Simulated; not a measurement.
# Ir3CB2, r2SCAN: a self-consistent calculation at fixed positions

Program: an electronic-structure code (development build), plane waves with its own PAW datasets. The cell is a known structure type with other elements put in, at an estimated volume. It was generated, and needn't be a real material.

## Input

Lengths are in Å, energies in eV and positions fractional. Keys for the starting density, mixing and convergence are left out.

```yaml
crystal:
  lattice:
    - [2.496013, 4.323222, 0.0]
    - [-2.496013, 4.323222, 0.0]
    - [0.0, 0.0, 2.957653]
  atoms:
    - { symbol: Ir, position: [0.5, 0.5, 0.5] }
    - { symbol: Ir, position: [0.5, 0.0, 0.5] }
    - { symbol: Ir, position: [0.0, 0.5, 0.5] }
    - { symbol: C, position: [0.0, 0.0, 0.0] }
    - { symbol: B, position: [0.3333, 0.3334, 0.0] }
    - { symbol: B, position: [0.6666, 0.6667, 0.0] }
kpoints:
  mp_grid: { grid: [4, 4, 6], shift: [0.0, 0.0, 0.5] }
magnetization:
  spin_polarized: false
scf:
  occupations: { method: fermi_dirac }
  lower_state_search: "off"
hamiltonian:
  pseudopotentials: { kind: paw }
  xc: r2scan
basis:
  ecutwfc: 500
```

## Result

- Free energy: -36401.6981 eV per cell, -6066.9497 eV per atom (its zero depends on the PAW datasets)
- Energy extrapolated to zero smearing: -36401.6487 eV per cell
- Valence electrons: 61
- k-points at the start of the run: 21
- Spin: not polarised

Electrons near each atom are the smooth valence density's integral over a sphere (radii in Å: Ir 1.40, C 1.06, B 1.15). The spheres may overlap, only waves up to 11 Å⁻¹ are summed, and the values aren't ionic charges.

| Atom | Electrons |
|---|---|
| Ir 1 | 16.95 |
| Ir 2 | 16.95 |
| Ir 3 | 16.95 |
| C 4 | 2.97 |
| B 5 | 3.89 |
| B 6 | 3.89 |

Long-wave Fourier components of the smooth valence density, as its integral over the cell times exp(-iG·r), in electrons:

| h k l | d, Å | Re | Im |
|---|---|---|---|
| 1 1 0 | 4.323 | -12.0 | 0.00 |
| 0 1 0 | 4.323 | -12.0 | 0.00 |
| 1 0 0 | 4.323 | -12.0 | 0.00 |
| 0 0 1 | 2.958 | -24.6 | 0.00 |
| 1 2 0 | 2.496 | -4.56 | 0.00 |
| 2 1 0 | 2.496 | -4.56 | 0.00 |
| 1 -1 0 | 2.496 | -4.56 | 0.00 |
| 1 1 1 | 2.441 | 8.40 | 0.00 |
| 1 1 -1 | 2.441 | 8.40 | 0.00 |
| 0 1 1 | 2.441 | 8.40 | 0.00 |
| 0 1 -1 | 2.441 | 8.40 | 0.00 |
| 1 0 1 | 2.441 | 8.40 | 0.00 |
| 1 0 -1 | 2.441 | 8.40 | 0.00 |
| 2 2 0 | 2.162 | 20.2 | 0.00 |

This state isn't known to be the ground state.
